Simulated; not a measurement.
# I4Cu2Hg, PBE: a self-consistent calculation at fixed positions

Program: an electronic-structure code (development build), plane waves with its own PAW datasets. The cell is strained, with displaced atoms. It was generated, and needn't be a real material.

## Input

Lengths are in Å, energies in eV and positions fractional. Keys for the starting density, mixing and convergence are left out.

```yaml
crystal:
  lattice:
    - [-0.065474, 5.950377, 0.1122]
    - [6.410875, -0.065474, 0.031421]
    - [3.141128, 2.829707, -6.177677]
  atoms:
    - { symbol: I, position: [0.387549, 0.41524, 0.745608] }
    - { symbol: I, position: [0.601256, 0.21083, 0.232283] }
    - { symbol: I, position: [0.889571, 0.874942, 0.734371] }
    - { symbol: I, position: [0.058556, 0.652264, 0.26192] }
    - { symbol: Cu, position: [0.77063, 0.246002, 0.474551] }
    - { symbol: Cu, position: [0.252331, 0.746774, 0.473564] }
    - { symbol: Hg, position: [0.051142, 0.035953, 0.955553] }
kpoints:
  mp_grid: { grid: [4, 3, 3], shift: [0.0, 0.5, 0.5] }
magnetization:
  spin_polarized: false
scf:
  occupations: { method: fermi_dirac }
  lower_state_search: "off"
hamiltonian:
  pseudopotentials: { kind: paw }
  xc: pbe
basis:
  ecutwfc: 420
```

## Result

- Free energy: -57116.0250 eV per cell, -8159.4321 eV per atom (its zero depends on the PAW datasets)
- Energy extrapolated to zero smearing: -57116.0247 eV per cell
- Valence electrons: 126
- k-points at the start of the run: 19
- Spin: not polarised

Electrons near each atom are the smooth valence density's integral over a sphere (radii in Å: I 1.40, Cu 1.40, Hg 1.40). The spheres may overlap, only waves up to 11 Å⁻¹ are summed, and the values aren't ionic charges.

| Atom | Electrons |
|---|---|
| I 1 | 15.14 |
| I 2 | 15.11 |
| I 3 | 15.12 |
| I 4 | 15.22 |
| Cu 5 | 18.43 |
| Cu 6 | 18.34 |
| Hg 7 | 18.68 |

Long-wave Fourier components of the smooth valence density, as the integral over the cell of the density times exp(-iG·r), in electrons:

| h k l | d, Å | Re | Im |
|---|---|---|---|
| 0 0 1 | 6.246 | -19.3 | -0.91 |
| 0 1 0 | 5.727 | 9.86 | -3.25 |
| 0 1 1 | 5.678 | 12.5 | 0.21 |
| 1 0 0 | 5.448 | 20.0 | -2.30 |
| 1 0 1 | 5.294 | 15.2 | -1.91 |
| 1 -1 0 | 4.407 | -12.4 | -12.8 |
| 1 1 1 | 4.313 | -17.7 | -5.52 |
| 1 -1 -1 | 3.635 | 56.6 | -55.1 |
| 1 1 0 | 3.607 | 49.9 | 35.7 |
| 1 -1 1 | 3.567 | 28.6 | 45.7 |
| 0 1 -1 | 3.509 | 16.2 | -11.2 |
| 1 1 2 | 3.494 | 41.0 | -36.2 |
| 0 1 2 | 3.475 | 16.0 | 1.36 |
| 1 0 -1 | 3.472 | 4.52 | -5.50 |

This state isn't known to be the ground state.
